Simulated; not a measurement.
# Cu4Zn2Si2S8, PBEsol: a self-consistent calculation at fixed positions

Program: an electronic-structure code (development build), plane waves with its own PAW datasets. The cell matches entry 2229829 of the Crystallography Open Database, at 1.040 times its volume per atom.

## Input

Lengths are in Å, energies in eV and positions fractional. Keys for the starting density, mixing and convergence are left out.

```yaml
crystal:
  lattice:
    - [7.534431, 0.0, 0.0]
    - [0.0, 6.483598, 0.0]
    - [0.0, 0.0, 6.219497]
  atoms:
    - { symbol: Cu, position: [0.24741, 0.17426, 0.33723] }
    - { symbol: Cu, position: [0.25259, 0.82574, 0.83723] }
    - { symbol: Cu, position: [0.75259, 0.17426, 0.33723] }
    - { symbol: Cu, position: [0.74741, 0.82574, 0.83723] }
    - { symbol: Zn, position: [0.0, 0.34747, 0.84124] }
    - { symbol: Zn, position: [0.5, 0.65253, 0.34124] }
    - { symbol: Si, position: [0.0, 0.6743, 0.3451] }
    - { symbol: Si, position: [0.5, 0.3257, 0.8451] }
    - { symbol: S, position: [0.0, 0.3611, 0.4632] }
    - { symbol: S, position: [0.5, 0.6389, 0.9632] }
    - { symbol: S, position: [0.0, 0.6784, 0.9961] }
    - { symbol: S, position: [0.5, 0.3216, 0.4961] }
    - { symbol: S, position: [0.26269, 0.1724, 0.9589] }
    - { symbol: S, position: [0.23731, 0.8276, 0.4589] }
    - { symbol: S, position: [0.73731, 0.1724, 0.9589] }
    - { symbol: S, position: [0.76269, 0.8276, 0.4589] }
kpoints:
  mp_grid: { grid: [3, 3, 3], shift: [0.0, 0.0, 0.5] }
magnetization:
  spin_polarized: false
scf:
  occupations: { method: cold, width: 0.1609 }
  lower_state_search: "off"
hamiltonian:
  pseudopotentials: { kind: paw }
  xc: pbesol
basis:
  ecutwfc: 420
```

## Result

- Free energy: -41247.8651 eV per cell, -2577.9916 eV per atom (its zero depends on the PAW datasets)
- Energy extrapolated to zero smearing: -41247.8651 eV per cell
- Valence electrons: 156
- k-points at the start of the run: 8
- Spin: not polarised

Electrons near each atom are the smooth valence density's integral over a sphere (radii in Å: Cu 1.40, Zn 1.40, Si 1.40, S 1.32). The spheres may overlap, only waves up to 11 Å⁻¹ are summed, and the values aren't ionic charges.

| Atom | Electrons |
|---|---|
| Cu 1 | 18.62 |
| Cu 2 | 18.62 |
| Cu 3 | 18.62 |
| Cu 4 | 18.62 |
| Zn 5 | 11.37 |
| Zn 6 | 11.37 |
| Si 7 | 3.96 |
| Si 8 | 3.96 |
| S 9 | 5.49 |
| S 10 | 5.49 |
| S 11 | 5.49 |
| S 12 | 5.49 |
| S 13 | 5.46 |
| S 14 | 5.46 |
| S 15 | 5.46 |
| S 16 | 5.46 |

Long-wave Fourier components of the smooth valence density, as its integral over the cell times exp(-iG·r), in electrons:

| h k l | d, Å | Re | Im |
|---|---|---|---|
| 0 1 0 | 6.484 | 15.9 | 0.00 |
| 1 1 0 | 4.915 | 0.00 | -11.1 |
| 1 -1 0 | 4.915 | 0.00 | 11.1 |
| 1 0 1 | 4.796 | 6.74 | 10.2 |
| 1 0 -1 | 4.796 | 6.74 | -10.2 |
| 0 1 1 | 4.488 | -31.7 | 19.5 |
| 0 1 -1 | 4.488 | 31.7 | 19.5 |
| 1 1 1 | 3.856 | -4.42 | -7.35 |
| 1 1 -1 | 3.856 | -4.42 | 7.35 |
| 1 -1 1 | 3.856 | -4.42 | -7.35 |
| 1 -1 -1 | 3.856 | -4.42 | 7.35 |
| 2 0 0 | 3.767 | -41.7 | 0.00 |
| 2 1 0 | 3.257 | -50.7 | 0.00 |
| 2 -1 0 | 3.257 | -50.7 | 0.00 |

This state isn't known to be the ground state.
